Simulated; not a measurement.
# Si4Ru4La2, a composed functional: a self-consistent calculation at fixed positions

Program: an electronic-structure code (development build), plane waves with its own PAW datasets. The cell is a known structure type with other elements put in, at an estimated volume. It was generated, and needn't be a real material.

## Input

Lengths are in Å, energies in eV and positions fractional. Keys for the starting density, mixing and convergence are left out.

```yaml
crystal:
  lattice:
    - [0.0, 4.055419, 0.0]
    - [4.144094, 0.0, 0.0]
    - [2.072047, 2.027709, -10.291266]
  atoms:
    - { symbol: Si, position: [0.606, 0.356, 0.288] }
    - { symbol: Si, position: [0.394, 0.644, 0.712] }
    - { symbol: Ru, position: [0.9629, 0.7129, 0.5742] }
    - { symbol: Ru, position: [0.0371, 0.2871, 0.4258] }
    - { symbol: Ru, position: [0.4619, 0.2119, 0.5762] }
    - { symbol: Ru, position: [0.5381, 0.7881, 0.4238] }
    - { symbol: La, position: [0.165, 0.915, 0.17] }
    - { symbol: La, position: [0.835, 0.085, 0.83] }
    - { symbol: Si, position: [0.716, 0.466, 0.068] }
    - { symbol: Si, position: [0.284, 0.534, 0.932] }
kpoints:
  mp_grid: { grid: [5, 5, 2], shift: [0.0, 0.5, 0.0] }
magnetization:
  spin_polarized: false
scf:
  occupations: { method: fermi_dirac }
  lower_state_search: "off"
hamiltonian:
  pseudopotentials: { kind: paw }
  xc: { exchange: pbe, correlation: lda }
basis:
  ecutwfc: 420
```

## Result

- Free energy: -38943.9273 eV per cell, -3894.3927 eV per atom (its zero depends on the PAW datasets)
- Energy extrapolated to zero smearing: -38943.8013 eV per cell
- Valence electrons: 102
- k-points at the start of the run: 26
- Spin: not polarised

Electrons near each atom are the smooth valence density's integral over a sphere (radii in Å: Si 1.40, Ru 1.40, La 1.40). The spheres may overlap, only waves up to 11 Å⁻¹ are summed, and the values aren't ionic charges.

| Atom | Electrons |
|---|---|
| Si 1 | 3.90 |
| Si 2 | 3.90 |
| Ru 3 | 15.43 |
| Ru 4 | 15.43 |
| Ru 5 | 15.43 |
| Ru 6 | 15.43 |
| La 7 | 8.35 |
| La 8 | 8.35 |
| Si 9 | 3.68 |
| Si 10 | 3.68 |

Long-wave Fourier components of the smooth valence density, as its integral over the cell times exp(-iG·r), in electrons:

| h k l | d, Å | Re | Im |
|---|---|---|---|
| 0 0 1 | 10.291 | -39.9 | 0.00 |
| 0 0 2 | 5.146 | 21.9 | 0.00 |
| 0 1 0 | 4.063 | 4.19 | 0.00 |
| 0 1 1 | 4.063 | 4.19 | 0.00 |
| 1 0 0 | 3.979 | 2.16 | 0.00 |
| 1 0 1 | 3.979 | -2.16 | 0.00 |
| 0 1 2 | 3.547 | -0.29 | 0.00 |
| 0 1 -1 | 3.547 | -0.29 | 0.00 |
| 1 0 2 | 3.491 | -6.56 | 0.00 |
| 1 0 -1 | 3.491 | 6.56 | 0.00 |
| 0 0 3 | 3.430 | -13.4 | 0.00 |
| 0 1 3 | 2.921 | -7.13 | 0.00 |
| 0 1 -2 | 2.921 | -7.12 | 0.00 |
| 1 0 3 | 2.889 | -4.06 | 0.00 |

This state isn't known to be the ground state.
